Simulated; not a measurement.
# K2F6RhNa, PBE: a self-consistent calculation at fixed positions

Program: an electronic-structure code (development build), plane waves with its own PAW datasets. The cell is strained, with displaced atoms. It was generated, and needn't be a real material.

## Input

Lengths are in Å, energies in eV and positions fractional. Keys for the starting density, mixing and convergence are left out.

```yaml
crystal:
  lattice:
    - [0.011925, 4.207787, 4.226597]
    - [4.217141, -0.011225, 4.249747]
    - [4.200002, 4.213798, 0.005914]
  atoms:
    - { symbol: K, position: [0.264762, 0.230905, 0.248714] }
    - { symbol: K, position: [0.768139, 0.747288, 0.740696] }
    - { symbol: F, position: [0.768898, 0.24285, 0.21753] }
    - { symbol: F, position: [0.215665, 0.774615, 0.239892] }
    - { symbol: F, position: [0.231971, 0.761471, 0.756918] }
    - { symbol: F, position: [0.761743, 0.240031, 0.754895] }
    - { symbol: F, position: [0.213979, 0.236814, 0.783373] }
    - { symbol: F, position: [0.76991, 0.756078, 0.239831] }
    - { symbol: Rh, position: [0.989783, 0.012327, 0.977896] }
    - { symbol: Na, position: [0.472307, 0.503719, 0.513787] }
kpoints:
  mp_grid: { grid: [4, 4, 4], shift: [0.5, 0.5, 0.5] }
magnetization:
  spin_polarized: false
scf:
  occupations: { method: fermi_dirac }
  lower_state_search: "off"
hamiltonian:
  pseudopotentials: { kind: paw }
  xc: pbe
basis:
  ecutwfc: 420
```

## Result

- Free energy: -15821.8764 eV per cell, -1582.1876 eV per atom (its zero depends on the PAW datasets)
- Energy extrapolated to zero smearing: -15821.8763 eV per cell
- Valence electrons: 86
- k-points at the start of the run: 32
- Spin: not polarised

Electrons near each atom are the smooth valence density's integral over a sphere (radii in Å: K 1.40, F 0.96, Rh 1.40, Na 1.40). The spheres may overlap, only waves up to 11 Å⁻¹ are summed, and the values aren't ionic charges.

| Atom | Electrons |
|---|---|
| K 1 | 7.80 |
| K 2 | 7.81 |
| F 3 | 6.70 |
| F 4 | 6.69 |
| F 5 | 6.72 |
| F 6 | 6.74 |
| F 7 | 6.74 |
| F 8 | 6.69 |
| Rh 9 | 16.78 |
| Na 10 | 8.51 |

Long-wave Fourier components of the smooth valence density, as its integral over the cell times exp(-iG·r), in electrons:

| h k l | d, Å | Re | Im |
|---|---|---|---|
| 0 1 0 | 4.890 | 9.67 | -0.83 |
| 1 1 1 | 4.873 | 8.66 | 1.33 |
| 0 0 1 | 4.864 | 9.56 | 2.50 |
| 1 0 0 | 4.855 | 11.9 | -0.22 |
| 1 1 0 | 4.235 | 20.5 | 0.61 |
| 1 0 1 | 4.216 | 20.1 | 3.79 |
| 0 1 1 | 4.202 | 20.3 | -3.15 |
| 0 1 -1 | 2.994 | 16.3 | -2.87 |
| 1 2 1 | 2.993 | 16.4 | 0.61 |
| 2 1 1 | 2.982 | 16.5 | 1.44 |
| 1 -1 0 | 2.978 | 16.3 | 0.02 |
| 1 1 2 | 2.975 | 16.1 | -0.06 |
| 1 0 -1 | 2.973 | 16.7 | -0.24 |
| 1 2 0 | 2.559 | -0.18 | -1.93 |

This state isn't known to be the ground state.
